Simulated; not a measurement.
# KO3, r2SCAN: a self-consistent calculation at fixed positions

Program: an electronic-structure code (development build), plane waves with its own PAW datasets. The system is an isolated atom, molecule or cluster in a periodic box.

## Input

Lengths are in Å, energies in eV and positions fractional. Keys for the starting density, mixing and convergence are left out.

```yaml
crystal:
  lattice:
    - [16.400615, 0.0, 0.0]
    - [0.0, 16.400615, 0.0]
    - [0.0, 0.0, 16.400615]
  atoms:
    - { symbol: K, position: [0.5, 0.5, 0.5] }
    - { symbol: O, position: [0.636641465, 0.5, 0.556134611] }
    - { symbol: O, position: [0.431679267, 0.61833498, 0.556134611] }
    - { symbol: O, position: [0.431679267, 0.38166502, 0.556134611] }
kpoints:
  mp_grid: { grid: [1, 1, 1], shift: [0.0, 0.0, 0.0] }
magnetization:
  spin_polarized: true
scf:
  occupations: { method: fermi_dirac }
hamiltonian:
  pseudopotentials: { kind: paw }
  xc: r2scan
basis:
  ecutwfc: 500
```

## Result

- Free energy: -3235.3360 eV per cell, -808.8340 eV per atom (its zero depends on the PAW datasets)
- Energy extrapolated to zero smearing: -3235.2505 eV per cell
- Valence electrons: 27
- k-points at the start of the run: 1 (the crystal's symmetry wasn't imposed)
- Spin: collinear
- Total spin moment of the cell: about 5.0 μB

Electrons near each atom are the smooth valence density's integral over a sphere (radii in Å: K 1.40, O 0.95). The spheres may overlap, only waves up to 11 Å⁻¹ are summed, and the values aren't ionic charges. The spin moments are the program's own, from other spheres that don't overlap.

| Atom | Electrons | Spin moment, μB |
|---|---|---|
| K 1 | 7.94 | 0.00 |
| O 2 | 5.18 | 1.52 |
| O 3 | 5.18 | 1.52 |
| O 4 | 5.18 | 1.52 |

Long-wave Fourier components of the smooth valence density, as its integral over the cell times exp(-iG·r), in electrons:

| h k l | d, Å | Re | Im |
|---|---|---|---|
| 0 0 1 | 16.401 | -25.5 | 6.40 |
| 0 1 0 | 16.401 | -23.3 | 0.00 |
| 1 0 0 | 16.401 | -23.3 | -0.47 |
| 0 1 1 | 11.597 | 22.1 | -5.19 |
| 0 1 -1 | 11.597 | 22.1 | 5.19 |
| 1 0 1 | 11.597 | 22.3 | -4.75 |
| 1 0 -1 | 11.597 | 21.9 | 5.62 |
| 1 1 0 | 11.597 | 20.1 | -0.89 |
| 1 -1 0 | 11.597 | 20.1 | -0.89 |
| 1 1 1 | 9.469 | -18.8 | 4.93 |
| 1 1 -1 | 9.469 | -19.4 | -3.29 |
| 1 -1 1 | 9.469 | -18.8 | 4.92 |
| 1 -1 -1 | 9.469 | -19.4 | -3.29 |
| 0 0 2 | 8.200 | 21.3 | -11.6 |

This state isn't known to be the ground state.
